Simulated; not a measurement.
# Mn4O8, PBE: a self-consistent calculation at fixed positions

Program: an electronic-structure code (development build), plane waves with its own PAW datasets. The cell is a known structure type with other elements put in, then strained and with its atoms displaced. It was generated, and needn't be a real material.

## Input

Lengths are in Å, energies in eV and positions fractional. Keys for the starting density, mixing and convergence are left out.

```yaml
crystal:
  lattice:
    - [4.657817, 0.0749, 0.097573]
    - [0.07541, 4.661355, -0.11907]
    - [-0.651458, -0.133256, 4.824622]
  atoms:
    - { symbol: Mn, position: [0.280735, 0.067327, 0.206804] }
    - { symbol: Mn, position: [0.744377, 0.555868, 0.288541] }
    - { symbol: Mn, position: [0.729633, 0.941839, 0.775001] }
    - { symbol: Mn, position: [0.270127, 0.457935, 0.710885] }
    - { symbol: O, position: [0.056063, 0.320047, 0.354828] }
    - { symbol: O, position: [0.917483, 0.839121, 0.152974] }
    - { symbol: O, position: [0.921331, 0.671982, 0.65665] }
    - { symbol: O, position: [0.0662, 0.162644, 0.841032] }
    - { symbol: O, position: [0.45108, 0.755088, 0.499031] }
    - { symbol: O, position: [0.536012, 0.261806, 0.018874] }
    - { symbol: O, position: [0.53393, 0.244841, 0.518073] }
    - { symbol: O, position: [0.466766, 0.751953, 0.993789] }
kpoints:
  mp_grid: { grid: [4, 4, 4], shift: [0.0, 0.5, 0.0] }
magnetization:
  spin_polarized: false
scf:
  occupations: { method: fermi_dirac }
  lower_state_search: "off"
hamiltonian:
  pseudopotentials: { kind: paw }
  xc: pbe
basis:
  ecutwfc: 420
```

## Result

- Free energy: -20128.1914 eV per cell, -1677.3493 eV per atom (its zero depends on the PAW datasets)
- Energy extrapolated to zero smearing: -20127.9689 eV per cell
- Valence electrons: 108
- k-points at the start of the run: 32
- Spin: not polarised

Electrons near each atom are the smooth valence density's integral over a sphere (radii in Å: Mn 1.40, O 0.95). The spheres may overlap, only waves up to 11 Å⁻¹ are summed, and the values aren't ionic charges.

| Atom | Electrons |
|---|---|
| Mn 1 | 15.93 |
| Mn 2 | 15.94 |
| Mn 3 | 16.26 |
| Mn 4 | 15.74 |
| O 5 | 5.78 |
| O 6 | 5.68 |
| O 7 | 5.84 |
| O 8 | 5.67 |
| O 9 | 5.66 |
| O 10 | 5.67 |
| O 11 | 5.68 |
| O 12 | 5.66 |

Long-wave Fourier components of the smooth valence density, as its integral over the cell times exp(-iG·r), in electrons:

| h k l | d, Å | Re | Im |
|---|---|---|---|
| 0 0 1 | 4.832 | -1.00 | 0.78 |
| 0 1 0 | 4.655 | 0.12 | 0.21 |
| 1 0 0 | 4.628 | -7.43 | 0.97 |
| 1 0 -1 | 3.546 | -1.31 | -0.37 |
| 0 1 -1 | 3.442 | 16.2 | -0.41 |
| 1 1 0 | 3.325 | -18.3 | 0.44 |
| 0 1 1 | 3.269 | 11.7 | -0.35 |
| 1 -1 0 | 3.241 | 16.2 | 0.21 |
| 1 0 1 | 3.170 | -0.23 | -0.79 |
| 1 1 -1 | 2.903 | 35.8 | -2.80 |
| 1 -1 -1 | 2.746 | 37.0 | -1.38 |
| 1 -1 1 | 2.640 | -28.0 | -0.79 |
| 1 1 1 | 2.600 | -27.4 | 1.74 |
| 0 0 2 | 2.416 | -22.2 | -3.24 |

This state isn't known to be the ground state.
